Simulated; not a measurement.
# SnAs, a composed functional: a self-consistent calculation at fixed positions

Program: an electronic-structure code (development build), plane waves with its own PAW datasets. The cell is a known structure type with other elements put in, at an estimated volume. It was generated, and needn't be a real material.

## Input

Lengths are in Å, energies in eV and positions fractional. Keys for the starting density, mixing and convergence are left out.

```yaml
crystal:
  lattice:
    - [0.0, 3.982858, 0.0]
    - [3.982858, 0.0, 0.0]
    - [1.991429, 1.991429, -3.099684]
  atoms:
    - { symbol: Sn, position: [0.0, 0.0, 0.0] }
    - { symbol: As, position: [0.428, 0.428, 0.144] }
kpoints:
  mp_grid: { grid: [3, 3, 4], shift: [0, 0, 0] }
magnetization:
  spin_polarized: false
scf:
  occupations: { method: fermi_dirac }
hamiltonian:
  pseudopotentials: { kind: paw }
  xc: { preset: r2scan0, exx: 0.184 }
basis:
  ecutwfc: 500
```

## Result

The hybrid ran on the mesh above. Its free energy and density were then corrected to a 5×5×6 mesh, by adding the change that an r2SCAN run showed between the two meshes.

- Free energy: -10902.5382 eV per cell, -5451.2691 eV per atom (its zero depends on the PAW datasets)
- Valence electrons: 29
- k-points at the start of the run: 14
- Spin: not polarised

Electrons near each atom are the smooth valence density's integral over a sphere (radii in Å: Sn 1.40, As 1.40). The spheres may overlap, only waves up to 11 Å⁻¹ are summed, and the values aren't ionic charges.

| Atom | Electrons |
|---|---|
| Sn 1 | 12.16 |
| As 2 | 14.04 |

Long-wave Fourier components of the smooth valence density, as the integral over the cell of the density times exp(-iG·r), in electrons:

| h k l | d, Å | Re | Im |
|---|---|---|---|
| 0 1 0 | 3.351 | -0.83 | -4.71 |
| 0 1 1 | 3.351 | -0.83 | 4.70 |
| 1 0 0 | 3.351 | -0.83 | -4.71 |
| 1 0 1 | 3.351 | -0.83 | 4.70 |
| 0 0 1 | 3.100 | 14.7 | -8.12 |
| 1 1 1 | 2.816 | 17.3 | 0.00 |
| 1 -1 0 | 2.816 | 17.3 | 0.00 |
| 1 1 0 | 2.084 | 10.1 | 5.82 |
| 1 1 2 | 2.084 | 10.1 | -5.82 |
| 1 -1 1 | 2.084 | 10.1 | -5.82 |
| 1 -1 -1 | 2.084 | 10.1 | 5.82 |
| 0 2 1 | 1.991 | 12.3 | 0.00 |
| 2 0 1 | 1.991 | 12.3 | 0.00 |
| 0 1 2 | 1.834 | 3.23 | 6.27 |

This state isn't known to be the ground state.
